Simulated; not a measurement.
# SnTiPt, PBE: a self-consistent calculation at fixed positions

Program: an electronic-structure code (development build), plane waves with its own PAW datasets. The cell matches entry 1522660 of the Crystallography Open Database, at 1.048 times its volume per atom.

## Input

Lengths are in Å, energies in eV and positions fractional. Keys for the starting density, mixing and convergence are left out.

```yaml
crystal:
  lattice:
    - [0.0, 3.128372, 3.128372]
    - [3.128372, 0.0, 3.128372]
    - [3.128372, 3.128372, 0.0]
  atoms:
    - { symbol: Sn, position: [0.5, 0.5, 0.5] }
    - { symbol: Ti, position: [0.0, 0.0, 0.0] }
    - { symbol: Pt, position: [0.25, 0.25, 0.25] }
kpoints:
  mp_grid: { grid: [5, 5, 5], shift: [0.0, 0.0, 0.0] }
magnetization:
  spin_polarized: false
scf:
  occupations: { method: fermi_dirac }
  lower_state_search: "off"
hamiltonian:
  pseudopotentials: { kind: paw }
  xc: pbe
basis:
  ecutwfc: 420
```

## Result

- Free energy: -21049.3541 eV per cell, -7016.4514 eV per atom (its zero depends on the PAW datasets)
- Energy extrapolated to zero smearing: -21049.3524 eV per cell
- Valence electrons: 44
- k-points at the start of the run: 10
- Spin: not polarised

Electrons near each atom are the smooth valence density's integral over a sphere (radii in Å: Sn 1.40, Ti 1.40, Pt 1.40). The spheres may overlap, only waves up to 11 Å⁻¹ are summed, and the values aren't ionic charges.

| Atom | Electrons |
|---|---|
| Sn 1 | 12.43 |
| Ti 2 | 10.78 |
| Pt 3 | 17.22 |

Long-wave Fourier components of the smooth valence density, as the integral over the cell of the density times exp(-iG·r), in electrons:

| h k l | d, Å | Re | Im |
|---|---|---|---|
| 0 0 1 | 3.612 | -1.15 | -12.6 |
| 0 1 0 | 3.612 | -1.15 | -12.6 |
| 1 0 0 | 3.612 | -1.15 | -12.6 |
| 1 1 1 | 3.612 | -1.15 | 12.6 |
| 0 1 1 | 3.128 | 4.64 | 0.00 |
| 1 0 1 | 3.128 | 4.64 | 0.00 |
| 1 1 0 | 3.128 | 4.64 | 0.00 |
| 0 1 -1 | 2.212 | 18.8 | 0.00 |
| 1 0 -1 | 2.212 | 18.8 | 0.00 |
| 1 1 2 | 2.212 | 18.8 | 0.00 |
| 1 2 1 | 2.212 | 18.8 | 0.00 |
| 1 -1 0 | 2.212 | 18.8 | 0.00 |
| 2 1 1 | 2.212 | 18.8 | 0.00 |
| 0 1 2 | 1.887 | -0.34 | 5.56 |

This state isn't known to be the ground state.
